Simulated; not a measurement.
# O4IPrBi2, PBE: a self-consistent calculation at fixed positions

Program: an electronic-structure code (development build), plane waves with its own PAW datasets. The cell is disordered. It was generated, and needn't be a real material.

## Input

Lengths are in Å, energies in eV and positions fractional. Keys for the starting density, mixing and convergence are left out.

```yaml
crystal:
  lattice:
    - [5.216417, 0.303576, 0.082521]
    - [-0.366396, 5.599035, 0.285907]
    - [-0.942948, -1.280053, 5.584462]
  atoms:
    - { symbol: O, position: [0.418063, 0.587936, 0.181844] }
    - { symbol: O, position: [0.039914, 0.573045, 0.833356] }
    - { symbol: O, position: [0.313281, 0.874092, 0.478336] }
    - { symbol: O, position: [0.886931, 0.774883, 0.087911] }
    - { symbol: I, position: [0.736583, 0.086453, 0.522113] }
    - { symbol: Pr, position: [0.260455, 0.095625, 0.956926] }
    - { symbol: Bi, position: [0.54694, 0.56387, 0.753488] }
    - { symbol: Bi, position: [0.025452, 0.497008, 0.386686] }
kpoints:
  mp_grid: { grid: [4, 3, 3], shift: [0.5, 0.0, 0.0] }
magnetization:
  spin_polarized: false
scf:
  occupations: { method: fermi_dirac }
  lower_state_search: "off"
hamiltonian:
  pseudopotentials: { kind: paw }
  xc: pbe
basis:
  ecutwfc: 420
```

## Result

- Free energy: -41502.2546 eV per cell, -5187.7818 eV per atom (its zero depends on the PAW datasets)
- Energy extrapolated to zero smearing: -41501.9553 eV per cell
- Valence electrons: 84
- k-points at the start of the run: 18
- Spin: not polarised

Electrons near each atom are the smooth valence density's integral over a sphere (radii in Å: O 0.95, I 1.40, Pr 1.40, Bi 1.40). The spheres may overlap, only waves up to 11 Å⁻¹ are summed, and the values aren't ionic charges.

| Atom | Electrons |
|---|---|
| O 1 | 5.36 |
| O 2 | 5.40 |
| O 3 | 5.41 |
| O 4 | 5.37 |
| I 5 | 15.08 |
| Pr 6 | 10.22 |
| Bi 7 | 12.61 |
| Bi 8 | 12.62 |

Long-wave Fourier components of the smooth valence density, as the integral over the cell of the density times exp(-iG·r), in electrons:

| h k l | d, Å | Re | Im |
|---|---|---|---|
| 0 0 1 | 5.655 | -9.44 | 4.78 |
| 0 1 0 | 5.543 | -7.83 | 6.56 |
| 1 0 0 | 5.156 | 1.16 | 0.53 |
| 0 1 -1 | 4.327 | -5.62 | 5.80 |
| 1 0 -1 | 4.162 | 2.32 | -2.81 |
| 1 -1 0 | 3.838 | -6.41 | 4.47 |
| 1 1 0 | 3.715 | -0.66 | 2.86 |
| 0 1 1 | 3.670 | -2.54 | 4.90 |
| 1 0 1 | 3.534 | -4.32 | -19.7 |
| 1 1 -1 | 3.489 | -11.2 | -12.5 |
| 1 -1 -1 | 3.188 | 18.5 | -20.5 |
| 1 -1 1 | 3.164 | 24.4 | -7.81 |
| 0 0 2 | 2.827 | 8.28 | 5.24 |
| 1 1 1 | 2.825 | -1.01 | -0.48 |

This state isn't known to be the ground state. Spin polarisation was switched off, and a magnetic state may lie much lower.
